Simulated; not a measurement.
# Ba2Bi2F6, a composed functional: a self-consistent calculation at fixed positions

Program: an electronic-structure code (development build), plane waves with its own PAW datasets. The cell is a known structure type with other elements put in, then strained and with its atoms displaced. It was generated, and needn't be a real material.

## Input

Lengths are in Å, energies in eV and positions fractional. Keys for the starting density, mixing and convergence are left out.

```yaml
crystal:
  lattice:
    - [0.011407, 4.420806, 4.507027]
    - [4.538792, -0.015171, 4.533605]
    - [4.553791, 4.462384, -0.030171]
  atoms:
    - { symbol: Ba, position: [0.177706, 0.218389, 0.280943] }
    - { symbol: Ba, position: [0.786846, 0.757959, 0.717324] }
    - { symbol: Bi, position: [0.960107, 0.006023, 0.012075] }
    - { symbol: Bi, position: [0.525332, 0.466582, 0.535027] }
    - { symbol: F, position: [0.753021, 0.247341, 0.284473] }
    - { symbol: F, position: [0.23886, 0.730034, 0.294514] }
    - { symbol: F, position: [0.267269, 0.769404, 0.701508] }
    - { symbol: F, position: [0.728235, 0.266402, 0.706999] }
    - { symbol: F, position: [0.253122, 0.296914, 0.727918] }
    - { symbol: F, position: [0.709604, 0.751679, 0.252506] }
kpoints:
  mp_grid: { grid: [2, 2, 2], shift: [0, 0, 0] }
magnetization:
  spin_polarized: false
scf:
  occupations: { method: fermi_dirac }
hamiltonian:
  pseudopotentials: { kind: paw }
  xc:
    exchange: hjs_pbesol
    correlation: pbesol
    exx: { coeff: 0.197, omega: 0.199 }
basis:
  ecutwfc: 420
```

## Result

The hybrid ran on the mesh above. Its free energy and density were then corrected to a 4×4×4 mesh, by adding the change that a PBEsol run showed between the two meshes.

- Free energy: -41132.4719 eV per cell, -4113.2472 eV per atom (its zero depends on the PAW datasets)
- Valence electrons: 92
- k-points at the start of the run: 8
- Spin: not polarised

Electrons near each atom are the smooth valence density's integral over a sphere (radii in Å: Ba 1.40, Bi 1.40, F 0.96). The spheres may overlap, only waves up to 11 Å⁻¹ are summed, and the values aren't ionic charges.

| Atom | Electrons |
|---|---|
| Ba 1 | 7.35 |
| Ba 2 | 7.34 |
| Bi 3 | 12.88 |
| Bi 4 | 14.02 |
| F 5 | 6.77 |
| F 6 | 6.72 |
| F 7 | 6.74 |
| F 8 | 7.07 |
| F 9 | 6.76 |
| F 10 | 6.75 |

Long-wave Fourier components of the smooth valence density, as its integral over the cell times exp(-iG·r), in electrons:

| h k l | d, Å | Re | Im |
|---|---|---|---|
| 0 0 1 | 5.239 | -9.94 | 1.31 |
| 0 1 0 | 5.215 | -0.33 | -2.38 |
| 1 1 1 | 5.192 | -10.0 | 2.63 |
| 1 0 0 | 5.174 | 1.60 | 4.87 |
| 0 1 1 | 4.540 | 22.8 | -3.33 |
| 1 1 0 | 4.535 | 24.3 | 1.33 |
| 1 0 1 | 4.449 | 22.2 | -2.38 |
| 1 0 -1 | 3.210 | 12.1 | 5.61 |
| 1 2 1 | 3.208 | 13.0 | 7.11 |
| 0 1 -1 | 3.196 | 12.7 | 5.28 |
| 1 1 2 | 3.187 | 14.5 | -0.81 |
| 1 -1 0 | 3.168 | 11.5 | 1.78 |
| 2 1 1 | 3.156 | 11.2 | -3.03 |
| 1 1 -1 | 2.742 | -0.36 | 0.69 |

This state isn't known to be the ground state.
